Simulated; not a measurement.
# Cu4S2O10, LDA: a self-consistent calculation at fixed positions

Program: an electronic-structure code (development build), plane waves with its own PAW datasets. The cell is a crystal's, with a point defect. It was generated, and needn't be a real material.

## Input

Lengths are in Å, energies in eV and positions fractional. Keys for the starting density, mixing and convergence are left out.

```yaml
crystal:
  lattice:
    - [4.717231, 3.183113, -0.026483]
    - [4.746571, -3.22662, -0.041829]
    - [-0.542849, -3.217762, -6.519713]
  atoms:
    - { symbol: Cu, position: [0.493163, 0.998088, 0.995965] }
    - { symbol: Cu, position: [0.982052, 0.508789, 0.998602] }
    - { symbol: Cu, position: [0.854472, 0.058719, 0.783853] }
    - { symbol: Cu, position: [0.133865, 0.933247, 0.219317] }
    - { symbol: S, position: [0.288176, 0.61537, 0.683097] }
    - { symbol: O, position: [0.699945, 0.392382, 0.315807] }
    - { symbol: O, position: [0.491933, 0.706679, 0.788989] }
    - { symbol: O, position: [0.532745, 0.279179, 0.225216] }
    - { symbol: S, position: [0.837233, 0.293852, 0.539363] }
    - { symbol: O, position: [0.149766, 0.705923, 0.452678] }
    - { symbol: O, position: [0.133351, 0.149717, 0.983654] }
    - { symbol: O, position: [0.876443, 0.839285, 0.02266] }
    - { symbol: O, position: [0.427873, 0.293949, 0.744383] }
    - { symbol: O, position: [0.940279, 0.317947, 0.241584] }
    - { symbol: O, position: [0.551007, 0.704681, 0.240652] }
    - { symbol: O, position: [0.053724, 0.688308, 0.757139] }
kpoints:
  mp_grid: { grid: [4, 4, 3], shift: [0.5, 0.0, 0.0] }
magnetization:
  spin_polarized: false
scf:
  occupations: { method: cold, width: 0.0808 }
  lower_state_search: "off"
hamiltonian:
  pseudopotentials: { kind: paw }
  xc: lda
basis:
  ecutwfc: 420
```

## Result

- Free energy: -33490.5944 eV per cell, -2093.1621 eV per atom (its zero depends on the PAW datasets)
- Energy extrapolated to zero smearing: -33490.5962 eV per cell
- Valence electrons: 148
- k-points at the start of the run: 24
- Spin: not polarised

Electrons near each atom are the smooth valence density's integral over a sphere (radii in Å: Cu 1.40, S 1.32, O 0.95). The spheres may overlap, only waves up to 11 Å⁻¹ are summed, and the values aren't ionic charges.

| Atom | Electrons |
|---|---|
| Cu 1 | 18.89 |
| Cu 2 | 18.97 |
| Cu 3 | 19.22 |
| Cu 4 | 18.95 |
| S 5 | 8.97 |
| O 6 | 6.10 |
| O 7 | 5.80 |
| O 8 | 5.58 |
| S 9 | 6.70 |
| O 10 | 5.86 |
| O 11 | 5.61 |
| O 12 | 5.67 |
| O 13 | 5.73 |
| O 14 | 5.50 |
| O 15 | 5.49 |
| O 16 | 5.84 |

Long-wave Fourier components of the smooth valence density, as its integral over the cell times exp(-iG·r), in electrons:

| h k l | d, Å | Re | Im |
|---|---|---|---|
| 0 0 1 | 6.516 | 42.2 | -0.82 |
| 0 1 0 | 5.001 | 18.0 | 2.67 |
| 1 0 -1 | 4.975 | 15.3 | 2.89 |
| 0 1 1 | 4.862 | 18.0 | 2.75 |
| 1 0 0 | 4.813 | 21.2 | 2.30 |
| 1 1 0 | 4.717 | 9.33 | 0.47 |
| 1 1 -1 | 3.971 | -9.33 | 0.50 |
| 1 1 1 | 3.687 | -59.8 | -7.04 |
| 1 0 -2 | 3.435 | 10.3 | -1.18 |
| 0 1 -1 | 3.434 | 12.7 | -0.68 |
| 0 1 2 | 3.302 | -8.96 | 2.14 |
| 1 0 1 | 3.279 | -4.44 | 1.17 |
| 0 0 2 | 3.258 | -13.4 | 3.37 |
| 1 -1 -1 | 3.205 | 18.2 | -2.69 |

This state isn't known to be the ground state.
